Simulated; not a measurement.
# Ti2Ga2Co4, PBE: a self-consistent calculation at fixed positions

Program: an electronic-structure code (development build), plane waves with its own PAW datasets. The cell is a slab in vacuum. It was generated, and needn't be a real material.

## Input

Lengths are in Å, energies in eV and positions fractional. Keys for the starting density, mixing and convergence are left out.

```yaml
crystal:
  lattice:
    - [4.152725, 0.0, 0.0]
    - [1.972755, 3.520287, 0.0]
    - [0.0, 0.0, 15.204213]
  atoms:
    - { symbol: Ti, position: [0.545122, 0.541125, 0.023851] }
    - { symbol: Ti, position: [0.82159, 0.929565, 0.249916] }
    - { symbol: Ga, position: [0.172888, 0.238728, 0.141333] }
    - { symbol: Ga, position: [0.459814, 0.611637, 0.367355] }
    - { symbol: Co, position: [0.493119, 0.577426, 0.19707] }
    - { symbol: Co, position: [0.772693, 0.97726, 0.421988] }
    - { symbol: Co, position: [0.842801, 0.90737, 0.083642] }
    - { symbol: Co, position: [0.144964, 0.27899, 0.310923] }
kpoints:
  mp_grid: { grid: [5, 5, 1], shift: [0.5, 0.5, 0.0] }
magnetization:
  spin_polarized: false
scf:
  occupations: { method: fermi_dirac }
  lower_state_search: "off"
hamiltonian:
  pseudopotentials: { kind: paw }
  xc: pbe
basis:
  ecutwfc: 420
```

## Result

- Free energy: -33069.0622 eV per cell, -4133.6328 eV per atom (its zero depends on the PAW datasets)
- Energy extrapolated to zero smearing: -33068.9305 eV per cell
- Valence electrons: 118
- k-points at the start of the run: 13
- Spin: not polarised

Electrons near each atom are the smooth valence density's integral over a sphere (radii in Å: Ti 1.40, Ga 1.40, Co 1.39). The spheres may overlap, only waves up to 11 Å⁻¹ are summed, and the values aren't ionic charges.

| Atom | Electrons |
|---|---|
| Ti 1 | 10.73 |
| Ti 2 | 11.23 |
| Ga 3 | 12.46 |
| Ga 4 | 12.35 |
| Co 5 | 16.94 |
| Co 6 | 16.33 |
| Co 7 | 16.86 |
| Co 8 | 16.79 |

Long-wave Fourier components of the smooth valence density, as its integral over the cell times exp(-iG·r), in electrons:

| h k l | d, Å | Re | Im |
|---|---|---|---|
| 0 0 1 | 15.204 | 9.96 | -80.6 |
| 0 0 2 | 7.602 | -11.5 | -2.51 |
| 0 0 3 | 5.068 | 7.44 | -22.3 |
| 0 0 4 | 3.801 | -12.3 | -2.47 |
| 1 0 0 | 3.623 | -4.98 | 12.0 |
| 1 1 0 | 3.531 | 7.63 | 9.66 |
| 1 0 1 | 3.524 | -0.35 | 1.93 |
| 1 0 -1 | 3.524 | -1.67 | -1.33 |
| 0 1 0 | 3.520 | 3.11 | 4.43 |
| 1 1 1 | 3.439 | 6.20 | -5.68 |
| 1 1 -1 | 3.439 | 1.83 | -2.42 |
| 0 1 1 | 3.430 | -7.78 | 3.93 |
| 0 1 -1 | 3.430 | -6.05 | 2.88 |
| 1 0 2 | 3.270 | -0.89 | 15.4 |

This state isn't known to be the ground state.
